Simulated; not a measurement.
# Tm4Se4, PBE +U: a self-consistent calculation at fixed positions

Program: an electronic-structure code (development build), plane waves with its own PAW datasets. The cell is strained, with displaced atoms. It was generated, and needn't be a real material.

## Input

Lengths are in Å, energies in eV and positions fractional. Keys for the starting density, mixing and convergence are left out.

```yaml
crystal:
  lattice:
    - [-5.491519, 0.066072, 0.009757]
    - [-0.009757, 0.041016, 5.560549]
    - [-2.81671, 5.495112, 2.82617]
  atoms:
    - { symbol: Tm, position: [0.23748, 0.202872, 0.527709] }
    - { symbol: Tm, position: [0.728227, 0.727626, 0.503024] }
    - { symbol: Tm, position: [0.023716, 0.543778, 0.979176] }
    - { symbol: Tm, position: [0.501211, 0.983282, 0.982939] }
    - { symbol: Se, position: [0.007438, 0.960328, 0.015783] }
    - { symbol: Se, position: [0.50357, 0.48154, 0.006174] }
    - { symbol: Se, position: [0.266379, 0.745418, 0.482871] }
    - { symbol: Se, position: [0.736438, 0.239696, 0.501976] }
kpoints:
  mp_grid: { grid: [4, 4, 4], shift: [0.5, 0.0, 0.5] }
magnetization:
  spin_polarized: true
scf:
  occupations: { method: fermi_dirac }
hamiltonian:
  pseudopotentials: { kind: paw }
  xc: pbe
  hubbard:
    projectors: all-electron-ortho-atomic
    sites: [{ species: Tm, l: f, u_eff: 3.81 }]
basis:
  ecutwfc: 420
```

## Result

- Free energy: -73533.4870 eV per cell, -9191.6859 eV per atom (its zero depends on the PAW datasets)
- Energy extrapolated to zero smearing: -73533.4272 eV per cell
- Valence electrons: 156
- k-points at the start of the run: 32
- Spin: collinear
- Total spin moment of the cell: about 4.3 μB

Electrons near each atom are the smooth valence density's integral over a sphere (radii in Å: Tm 1.40, Se 1.40). The spheres may overlap, only waves up to 11 Å⁻¹ are summed, and the values aren't ionic charges. The spin moments are the program's own, from other spheres that don't overlap.

| Atom | Electrons | Spin moment, μB |
|---|---|---|
| Tm 1 | 21.14 | 1.10 |
| Tm 2 | 21.18 | 1.11 |
| Tm 3 | 21.21 | 1.10 |
| Tm 4 | 21.19 | 1.11 |
| Se 5 | 15.52 | 0.00 |
| Se 6 | 15.32 | 0.00 |
| Se 7 | 15.39 | 0.00 |
| Se 8 | 15.38 | 0.00 |

Long-wave Fourier components of the smooth valence density, as the integral over the cell of the density times exp(-iG·r), in electrons:

| h k l | d, Å | Re | Im |
|---|---|---|---|
| 0 0 1 | 5.440 | 0.03 | 5.36 |
| 0 1 1 | 4.981 | 0.78 | 8.08 |
| 1 0 1 | 4.950 | 5.09 | -3.39 |
| 0 1 0 | 4.921 | 3.75 | 9.87 |
| 1 0 0 | 4.855 | -3.95 | -3.18 |
| 1 1 1 | 3.913 | 0.23 | 9.63 |
| 1 -1 0 | 3.900 | -0.74 | -8.26 |
| 1 1 2 | 3.219 | -18.8 | -3.47 |
| 1 -1 1 | 3.180 | -19.3 | -4.04 |
| 1 -1 -1 | 3.160 | -20.2 | -1.57 |
| 1 1 0 | 3.136 | -17.1 | -1.13 |
| 1 0 2 | 3.060 | -5.32 | -2.54 |
| 0 1 2 | 3.058 | -5.55 | 5.04 |
| 0 1 -1 | 3.017 | -5.65 | 6.81 |

This state isn't known to be the ground state. An open f shell has many self-consistent states, and a run often ends in a higher one.
